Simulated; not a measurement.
# KAg2Se4Sb, PBE: a self-consistent calculation at fixed positions

Program: an electronic-structure code (development build), plane waves with its own PAW datasets. The cell is a known structure type with other elements put in, then strained and with its atoms displaced. It was generated, and needn't be a real material.

## Input

Lengths are in Å, energies in eV and positions fractional. Keys for the starting density, mixing and convergence are left out.

```yaml
crystal:
  lattice:
    - [-3.931291, 3.610008, 4.315019]
    - [3.832515, -3.490076, 4.136539]
    - [3.850099, 3.408885, -4.217147]
  atoms:
    - { symbol: K, position: [0.028839, 0.018276, 0.018926] }
    - { symbol: Ag, position: [0.752748, 0.221645, 0.472541] }
    - { symbol: Ag, position: [0.251737, 0.727845, 0.490733] }
    - { symbol: Se, position: [0.851134, 0.481464, 0.016571] }
    - { symbol: Se, position: [0.557089, 0.536368, 0.403297] }
    - { symbol: Se, position: [0.468243, 0.873324, 0.009338] }
    - { symbol: Se, position: [0.142534, 0.138337, 0.613879] }
    - { symbol: Sb, position: [0.51523, 0.510153, 0.996274] }
kpoints:
  mp_grid: { grid: [4, 3, 4], shift: [0.5, 0.5, 0.0] }
magnetization:
  spin_polarized: false
scf:
  occupations: { method: fermi_dirac }
  lower_state_search: "off"
hamiltonian:
  pseudopotentials: { kind: paw }
  xc: pbe
basis:
  ecutwfc: 420
```

## Result

- Free energy: -45081.9851 eV per cell, -5635.2481 eV per atom (its zero depends on the PAW datasets)
- Energy extrapolated to zero smearing: -45081.9830 eV per cell
- Valence electrons: 126
- k-points at the start of the run: 24
- Spin: not polarised

Electrons near each atom are the smooth valence density's integral over a sphere (radii in Å: K 1.40, Ag 1.40, Se 1.40, Sb 1.40). The spheres may overlap, only waves up to 11 Å⁻¹ are summed, and the values aren't ionic charges.

| Atom | Electrons |
|---|---|
| K 1 | 7.81 |
| Ag 2 | 17.97 |
| Ag 3 | 17.92 |
| Se 4 | 15.16 |
| Se 5 | 14.99 |
| Se 6 | 15.08 |
| Se 7 | 15.02 |
| Sb 8 | 13.33 |

Long-wave Fourier components of the smooth valence density, as its integral over the cell times exp(-iG·r), in electrons:

| h k l | d, Å | Re | Im |
|---|---|---|---|
| 1 0 -1 | 5.745 | -19.6 | 0.73 |
| 0 1 0 | 5.622 | -13.3 | 0.92 |
| 1 0 0 | 5.472 | -14.8 | 2.35 |
| 0 1 -1 | 5.325 | -12.6 | 0.38 |
| 1 -1 0 | 5.237 | -6.42 | 0.25 |
| 0 0 1 | 5.125 | -7.62 | -5.37 |
| 1 1 -1 | 4.224 | -36.1 | -3.81 |
| 1 -1 -1 | 3.840 | 7.26 | -11.6 |
| 1 -1 1 | 3.508 | 5.47 | -0.74 |
| 2 0 -1 | 3.346 | 38.9 | 30.1 |
| 1 1 0 | 3.269 | 36.3 | -36.4 |
| 1 1 -2 | 3.250 | 40.5 | -40.6 |
| 0 2 -1 | 3.232 | 38.9 | 38.2 |
| 2 -1 -1 | 3.190 | 6.29 | -22.5 |

This state isn't known to be the ground state.
